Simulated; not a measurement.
# Ba3Cd2As4, r2SCAN: a self-consistent calculation at fixed positions

Program: an electronic-structure code (development build), plane waves with its own PAW datasets. The cell is a known structure type with other elements put in, then strained and with its atoms displaced. It was generated, and needn't be a real material.

## Input

Lengths are in Å, energies in eV and positions fractional. Keys for the starting density, mixing and convergence are left out.

```yaml
crystal:
  lattice:
    - [-0.157813, 4.527651, -0.038941]
    - [8.462027, -2.552949, -0.127228]
    - [2.847875, -0.037275, -6.814133]
  atoms:
    - { symbol: Ba, position: [0.1425, 0.301078, 0.367931] }
    - { symbol: Ba, position: [0.902426, 0.719214, 0.581646] }
    - { symbol: Ba, position: [0.98886, 0.002285, 0.954632] }
    - { symbol: Cd, position: [0.302841, 0.686027, 0.936235] }
    - { symbol: Cd, position: [0.657886, 0.302084, 0.038483] }
    - { symbol: As, position: [0.165016, 0.420169, 0.784304] }
    - { symbol: As, position: [0.825858, 0.589197, 0.18169] }
    - { symbol: As, position: [0.52256, 0.975654, 0.647776] }
    - { symbol: As, position: [0.491703, 0.983284, 0.346959] }
kpoints:
  mp_grid: { grid: [4, 3, 3], shift: [0.0, 0.0, 0.5] }
magnetization:
  spin_polarized: false
scf:
  occupations: { method: fermi_dirac }
  lower_state_search: "off"
hamiltonian:
  pseudopotentials: { kind: paw }
  xc: r2scan
basis:
  ecutwfc: 500
```

## Result

- Free energy: -53895.5466 eV per cell, -5988.3941 eV per atom (its zero depends on the PAW datasets)
- Energy extrapolated to zero smearing: -53895.5349 eV per cell
- Valence electrons: 130
- k-points at the start of the run: 19
- Spin: not polarised

Electrons near each atom are the smooth valence density's integral over a sphere (radii in Å: Ba 1.40, Cd 1.40, As 1.40). The spheres may overlap, only waves up to 11 Å⁻¹ are summed, and the values aren't ionic charges.

| Atom | Electrons |
|---|---|
| Ba 1 | 7.40 |
| Ba 2 | 7.45 |
| Ba 3 | 7.40 |
| Cd 4 | 18.90 |
| Cd 5 | 18.77 |
| As 6 | 14.09 |
| As 7 | 14.14 |
| As 8 | 14.45 |
| As 9 | 14.35 |

Long-wave Fourier components of the smooth valence density, as its integral over the cell times exp(-iG·r), in electrons:

| h k l | d, Å | Re | Im |
|---|---|---|---|
| 0 1 0 | 7.664 | -5.73 | 4.00 |
| 0 0 1 | 6.762 | 22.5 | 3.68 |
| 0 1 1 | 6.539 | -32.3 | -3.23 |
| 1 -1 0 | 4.420 | -34.4 | 2.39 |
| 0 1 -1 | 4.287 | -19.5 | -2.65 |
| 1 0 0 | 4.253 | -12.8 | -1.01 |
| 0 2 1 | 4.119 | -30.6 | -5.59 |
| 1 -1 -1 | 3.877 | 21.1 | -3.00 |
| 0 2 0 | 3.832 | 7.13 | 4.49 |
| 1 0 1 | 3.830 | 25.2 | 3.46 |
| 0 1 2 | 3.689 | 2.49 | 2.67 |
| 1 -1 1 | 3.545 | -30.1 | -7.71 |
| 1 -2 -1 | 3.514 | 32.1 | -7.02 |
| 1 -2 0 | 3.510 | -9.46 | 7.41 |

This state isn't known to be the ground state.
